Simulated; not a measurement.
# Mg2Fe4O8, PBEsol: a self-consistent calculation at fixed positions

Program: an electronic-structure code (development build), plane waves with its own PAW datasets. The cell matches entry 1011245 of the Crystallography Open Database, at 0.971 times its volume per atom.

## Input

Lengths are in Å, energies in eV and positions fractional. Keys for the starting density, mixing and convergence are left out.

```yaml
crystal:
  lattice:
    - [0.0, 4.138855, 4.138855]
    - [4.138855, 0.0, 4.138855]
    - [4.138855, 4.138855, 0.0]
  atoms:
    - { symbol: Mg, position: [0.0, 0.0, 0.0] }
    - { symbol: Mg, position: [0.25, 0.25, 0.25] }
    - { symbol: Fe, position: [0.625, 0.625, 0.625] }
    - { symbol: Fe, position: [0.125, 0.625, 0.625] }
    - { symbol: Fe, position: [0.625, 0.625, 0.125] }
    - { symbol: Fe, position: [0.625, 0.125, 0.625] }
    - { symbol: O, position: [0.375, 0.375, 0.375] }
    - { symbol: O, position: [0.375, 0.875, 0.875] }
    - { symbol: O, position: [0.375, 0.375, 0.875] }
    - { symbol: O, position: [0.875, 0.375, 0.875] }
    - { symbol: O, position: [0.875, 0.375, 0.375] }
    - { symbol: O, position: [0.875, 0.875, 0.875] }
    - { symbol: O, position: [0.375, 0.875, 0.375] }
    - { symbol: O, position: [0.875, 0.875, 0.375] }
kpoints:
  mp_grid: { grid: [4, 4, 4], shift: [0.0, 0.0, 0.0] }
magnetization:
  spin_polarized: false
scf:
  occupations: { method: tetrahedron }
  lower_state_search: "off"
hamiltonian:
  pseudopotentials: { kind: paw }
  xc: pbesol
basis:
  ecutwfc: 420
```

## Result

- Free energy: -26103.5268 eV per cell, -1864.5376 eV per atom (its zero depends on the PAW datasets)
- Valence electrons: 132
- k-points at the start of the run: 8
- Spin: not polarised

Electrons near each atom are the smooth valence density's integral over a sphere (radii in Å: Mg 1.40, Fe 1.40, O 0.95). The spheres may overlap, only waves up to 11 Å⁻¹ are summed, and the values aren't ionic charges.

| Atom | Electrons |
|---|---|
| Mg 1 | 11.23 |
| Mg 2 | 11.23 |
| Fe 3 | 15.87 |
| Fe 4 | 15.87 |
| Fe 5 | 15.87 |
| Fe 6 | 15.87 |
| O 7 | 5.65 |
| O 8 | 5.65 |
| O 9 | 5.65 |
| O 10 | 5.65 |
| O 11 | 5.65 |
| O 12 | 5.65 |
| O 13 | 5.65 |
| O 14 | 5.65 |

Long-wave Fourier components of the smooth valence density, as its integral over the cell times exp(-iG·r), in electrons:

| h k l | d, Å | Re | Im |
|---|---|---|---|
| 0 0 1 | 4.779 | -10.9 | 10.9 |
| 0 1 0 | 4.779 | -10.9 | 10.9 |
| 1 0 0 | 4.779 | -10.9 | 10.9 |
| 1 1 1 | 4.779 | -10.9 | -10.9 |
| 0 1 -1 | 2.927 | 14.1 | 0.00 |
| 1 0 -1 | 2.927 | 14.1 | 0.00 |
| 1 1 2 | 2.927 | 14.1 | 0.00 |
| 1 2 1 | 2.927 | 14.1 | 0.00 |
| 1 -1 0 | 2.927 | 14.1 | 0.00 |
| 2 1 1 | 2.927 | 14.1 | 0.00 |
| 0 1 2 | 2.496 | 20.9 | 20.9 |
| 0 2 1 | 2.496 | 20.9 | 20.9 |
| 1 0 2 | 2.496 | 20.9 | 20.9 |
| 1 1 -1 | 2.496 | 20.9 | -20.9 |

This state isn't known to be the ground state.
